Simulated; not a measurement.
# VF6Cs2Tl, r2SCAN: a self-consistent calculation at fixed positions

Program: an electronic-structure code (development build), plane waves with its own PAW datasets. The cell is a slab in vacuum. It was generated, and needn't be a real material.

## Input

Lengths are in Å, energies in eV and positions fractional. Keys for the starting density, mixing and convergence are left out.

```yaml
crystal:
  lattice:
    - [6.65399, 0.0, 0.0]
    - [3.041901, 5.611167, 0.0]
    - [0.0, 0.0, 16.476132]
  atoms:
    - { symbol: V, position: [0.796435, 0.795382, 0.20459] }
    - { symbol: F, position: [0.946295, 0.912666, 0.278109] }
    - { symbol: F, position: [0.053595, 0.67783, 0.13762] }
    - { symbol: F, position: [0.648501, 0.674784, 0.143866] }
    - { symbol: F, position: [0.520876, 0.930515, 0.267997] }
    - { symbol: F, position: [0.656996, 0.091712, 0.134425] }
    - { symbol: F, position: [0.93241, 0.50715, 0.282068] }
    - { symbol: Cs, position: [0.106646, 0.128955, 0.129181] }
    - { symbol: Cs, position: [0.447176, 0.477043, 0.297398] }
    - { symbol: Tl, position: [0.439578, 0.479866, 0.036969] }
kpoints:
  mp_grid: { grid: [3, 3, 1], shift: [0.0, 0.0, 0.0] }
magnetization:
  spin_polarized: false
scf:
  occupations: { method: fermi_dirac }
  lower_state_search: "off"
hamiltonian:
  pseudopotentials: { kind: paw }
  xc: r2scan
basis:
  ecutwfc: 500
```

## Result

- Free energy: -30614.9003 eV per cell, -3061.4900 eV per atom (its zero depends on the PAW datasets)
- Energy extrapolated to zero smearing: -30614.7119 eV per cell
- Valence electrons: 86
- k-points at the start of the run: 5
- Spin: not polarised

Electrons near each atom are the smooth valence density's integral over a sphere (radii in Å: V 1.40, F 0.96, Cs 1.40, Tl 1.40). The spheres may overlap, only waves up to 11 Å⁻¹ are summed, and the values aren't ionic charges.

| Atom | Electrons |
|---|---|
| V 1 | 13.06 |
| F 2 | 6.71 |
| F 3 | 6.74 |
| F 4 | 6.76 |
| F 5 | 6.72 |
| F 6 | 6.70 |
| F 7 | 6.68 |
| Cs 8 | 6.67 |
| Cs 9 | 6.67 |
| Tl 10 | 11.10 |

Long-wave Fourier components of the smooth valence density, as its integral over the cell times exp(-iG·r), in electrons:

| h k l | d, Å | Re | Im |
|---|---|---|---|
| 0 0 1 | 16.476 | 29.2 | -66.3 |
| 0 0 2 | 8.238 | -29.4 | -28.5 |
| 1 0 0 | 5.850 | -3.19 | 15.2 |
| 0 1 0 | 5.611 | -4.38 | 18.6 |
| 1 1 0 | 5.595 | -6.19 | 15.6 |
| 1 0 1 | 5.513 | 10.8 | -1.64 |
| 1 0 -1 | 5.513 | -22.7 | 4.93 |
| 0 0 3 | 5.492 | -7.67 | 7.80 |
| 0 1 1 | 5.312 | 13.6 | 0.47 |
| 0 1 -1 | 5.312 | -23.3 | 5.54 |
| 1 1 1 | 5.298 | 14.8 | 18.6 |
| 1 1 -1 | 5.298 | -7.11 | -5.84 |
| 1 0 2 | 4.770 | -3.45 | -17.2 |
| 1 0 -2 | 4.770 | -18.7 | -16.1 |

This state isn't known to be the ground state.
